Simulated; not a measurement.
# Si2O4, LDA: a self-consistent calculation at fixed positions

Program: an electronic-structure code (development build), plane waves with its own PAW datasets. The cell matches entry 9005798 of the Crystallography Open Database, at 1.002 times its volume per atom.

## Input

Lengths are in Å, energies in eV and positions fractional. Keys for the starting density, mixing and convergence are left out.

```yaml
crystal:
  lattice:
    - [4.18928835, 0.0, 0.0]
    - [0.0, 4.18928835, 0.0]
    - [0.0, 0.0, 2.67017724]
  atoms:
    - { symbol: Si, position: [0.0, 0.0, 0.0] }
    - { symbol: Si, position: [0.5, 0.5, 0.5] }
    - { symbol: O, position: [0.3059, 0.3059, 0.0] }
    - { symbol: O, position: [0.1941, 0.8059, 0.5] }
    - { symbol: O, position: [0.6941, 0.6941, 0.0] }
    - { symbol: O, position: [0.8059, 0.1941, 0.5] }
kpoints:
  mp_grid: { grid: [4, 4, 7], shift: [0.5, 0.5, 0.5] }
magnetization:
  spin_polarized: false
scf:
  occupations: { method: fermi_dirac }
  lower_state_search: "off"
hamiltonian:
  pseudopotentials: { kind: paw }
  xc: lda
basis:
  ecutwfc: 420
```

## Result

- Free energy: -3445.4064 eV per cell, -574.2344 eV per atom (its zero depends on the PAW datasets)
- Energy extrapolated to zero smearing: -3445.4064 eV per cell
- Valence electrons: 32
- k-points at the start of the run: 12
- Spin: not polarised

Electrons near each atom are the smooth valence density's integral over a sphere (radii in Å: Si 1.40, O 0.95). The spheres may overlap, only waves up to 11 Å⁻¹ are summed, and the values aren't ionic charges.

| Atom | Electrons |
|---|---|
| Si 1 | 6.49 |
| Si 2 | 6.49 |
| O 3 | 5.97 |
| O 4 | 5.97 |
| O 5 | 5.97 |
| O 6 | 5.97 |

Long-wave Fourier components of the smooth valence density, as its integral over the cell times exp(-iG·r), in electrons:

| h k l | d, Å | Re | Im |
|---|---|---|---|
| 1 1 0 | 2.962 | 3.80 | 0.00 |
| 1 -1 0 | 2.962 | 3.80 | 0.00 |
| 0 1 1 | 2.252 | -4.38 | 0.00 |
| 0 1 -1 | 2.252 | -4.38 | 0.00 |
| 1 0 1 | 2.252 | -4.38 | 0.00 |
| 1 0 -1 | 2.252 | -4.38 | 0.00 |
| 0 2 0 | 2.095 | -9.53 | 0.00 |
| 2 0 0 | 2.095 | -9.53 | 0.00 |
| 1 1 1 | 1.983 | -10.7 | 0.00 |
| 1 1 -1 | 1.983 | -10.7 | 0.00 |
| 1 -1 1 | 1.983 | 10.7 | 0.00 |
| 1 -1 -1 | 1.983 | 10.7 | 0.00 |
| 1 2 0 | 1.873 | 6.85 | 0.00 |
| 1 -2 0 | 1.873 | -6.85 | 0.00 |

This state isn't known to be the ground state.
